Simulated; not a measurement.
# Sc2Ca2Na2, PBE: a self-consistent calculation at fixed positions

Program: an electronic-structure code (development build), plane waves with its own PAW datasets. The cell is a known structure type with other elements put in, then strained and with its atoms displaced. It was generated, and needn't be a real material.

## Input

Lengths are in Å, energies in eV and positions fractional. Keys for the starting density, mixing and convergence are left out.

```yaml
crystal:
  lattice:
    - [-0.02418, 4.287544, 0.061571]
    - [4.223592, -0.02418, -0.00736]
    - [2.113227, 2.018574, -8.15359]
  atoms:
    - { symbol: Sc, position: [0.487068, 0.004506, 0.002639] }
    - { symbol: Sc, position: [0.990811, 0.448285, 0.011887] }
    - { symbol: Ca, position: [0.306368, 0.347162, 0.360627] }
    - { symbol: Ca, position: [0.668596, 0.63471, 0.65516] }
    - { symbol: Na, position: [0.120802, 0.15727, 0.74075] }
    - { symbol: Na, position: [0.893801, 0.876541, 0.260352] }
kpoints:
  mp_grid: { grid: [4, 5, 3], shift: [0.0, 0.0, 0.0] }
magnetization:
  spin_polarized: false
scf:
  occupations: { method: fermi_dirac, width: 0.0602 }
  lower_state_search: "off"
hamiltonian:
  pseudopotentials: { kind: paw }
  xc: pbe
basis:
  ecutwfc: 420
```

## Result

- Free energy: -10874.4486 eV per cell, -1812.4081 eV per atom (its zero depends on the PAW datasets)
- Energy extrapolated to zero smearing: -10874.3924 eV per cell
- Valence electrons: 60
- k-points at the start of the run: 31
- Spin: not polarised

Electrons near each atom are the smooth valence density's integral over a sphere (radii in Å: Sc 1.40, Ca 1.40, Na 1.40). The spheres may overlap, only waves up to 11 Å⁻¹ are summed, and the values aren't ionic charges.

| Atom | Electrons |
|---|---|
| Sc 1 | 9.58 |
| Sc 2 | 9.59 |
| Ca 3 | 8.46 |
| Ca 4 | 8.47 |
| Na 5 | 8.58 |
| Na 6 | 8.60 |

Long-wave Fourier components of the smooth valence density, as its integral over the cell times exp(-iG·r), in electrons:

| h k l | d, Å | Re | Im |
|---|---|---|---|
| 0 0 1 | 8.178 | 8.23 | -0.38 |
| 1 0 0 | 4.175 | 5.38 | -1.17 |
| 1 0 1 | 4.118 | 2.40 | -1.29 |
| 0 1 1 | 4.092 | 7.42 | -3.55 |
| 0 0 2 | 4.089 | -2.91 | -0.94 |
| 0 1 0 | 4.086 | 1.19 | -4.26 |
| 1 0 -1 | 3.417 | 2.18 | 2.17 |
| 0 1 2 | 3.344 | 1.37 | -0.97 |
| 0 1 -1 | 3.334 | 1.42 | -0.31 |
| 1 0 2 | 3.324 | 0.45 | -0.58 |
| 1 -1 0 | 3.025 | 11.6 | 1.97 |
| 1 1 1 | 2.991 | 11.8 | -3.17 |
| 1 -1 -1 | 2.858 | -18.5 | -0.11 |
| 1 1 0 | 2.825 | -16.4 | -3.10 |

This state isn't known to be the ground state.
